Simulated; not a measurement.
# PdCoO2, HSE06: a self-consistent calculation at fixed positions

Program: an electronic-structure code (development build), plane waves with its own PAW datasets. The cell is strained, with displaced atoms. It was generated, and needn't be a real material.

## Input

Lengths are in Å, energies in eV and positions fractional. Keys for the starting density, mixing and convergence are left out.

```yaml
crystal:
  lattice:
    - [1.335402, 2.449571, -0.059532]
    - [-1.433301, 2.506093, -0.032751]
    - [-0.023471, -1.763503, 6.027895]
  atoms:
    - { symbol: Pd, position: [0.980566, 0.013637, 0.015891] }
    - { symbol: Co, position: [0.507676, 0.445356, 0.501989] }
    - { symbol: O, position: [0.026928, 0.19353, 0.358209] }
    - { symbol: O, position: [0.91772, 0.929589, 0.664561] }
kpoints:
  mp_grid: { grid: [5, 5, 2], shift: [0, 0, 0] }
magnetization:
  spin_polarized: false
scf:
  occupations: { method: gaussian, width: 0.0102 }
hamiltonian:
  pseudopotentials: { kind: paw }
  xc: hse06
basis:
  ecutwfc: 420
```

## Result

The hybrid ran on the mesh above. Its free energy and density were then corrected to a 8×7×3 mesh, by adding the change that a PBE run showed between the two meshes.

- Free energy: -13231.1015 eV per cell, -3307.7754 eV per atom (its zero depends on the PAW datasets)
- Valence electrons: 47
- k-points at the start of the run: 26
- Spin: not polarised

Electrons near each atom are the smooth valence density's integral over a sphere (radii in Å: Pd 1.40, Co 1.39, O 0.95). The spheres may overlap, only waves up to 11 Å⁻¹ are summed, and the values aren't ionic charges.

| Atom | Electrons |
|---|---|
| Pd 1 | 17.26 |
| Co 2 | 18.97 |
| O 3 | 5.93 |
| O 4 | 5.82 |

Long-wave Fourier components of the smooth valence density, as its integral over the cell times exp(-iG·r), in electrons:

| h k l | d, Å | Re | Im |
|---|---|---|---|
| 0 0 1 | 5.993 | -5.96 | -0.92 |
| 0 0 2 | 2.997 | 20.8 | -2.21 |
| 1 1 -1 | 2.465 | 2.90 | -2.66 |
| 0 1 0 | 2.435 | 3.82 | -6.47 |
| 0 1 -1 | 2.372 | 20.9 | 3.40 |
| 1 1 0 | 2.364 | 22.3 | 2.87 |
| 1 0 0 | 2.343 | 4.98 | 2.81 |
| 1 0 -1 | 2.316 | 17.6 | 1.16 |
| 1 1 -2 | 2.204 | 11.2 | 5.76 |
| 0 1 1 | 2.156 | 11.8 | 4.73 |
| 1 0 1 | 2.069 | 12.5 | -0.98 |
| 0 1 -2 | 2.030 | -7.01 | -1.24 |
| 1 0 -2 | 2.014 | -6.13 | 1.38 |
| 1 1 1 | 2.004 | -7.50 | -1.50 |

This state isn't known to be the ground state.
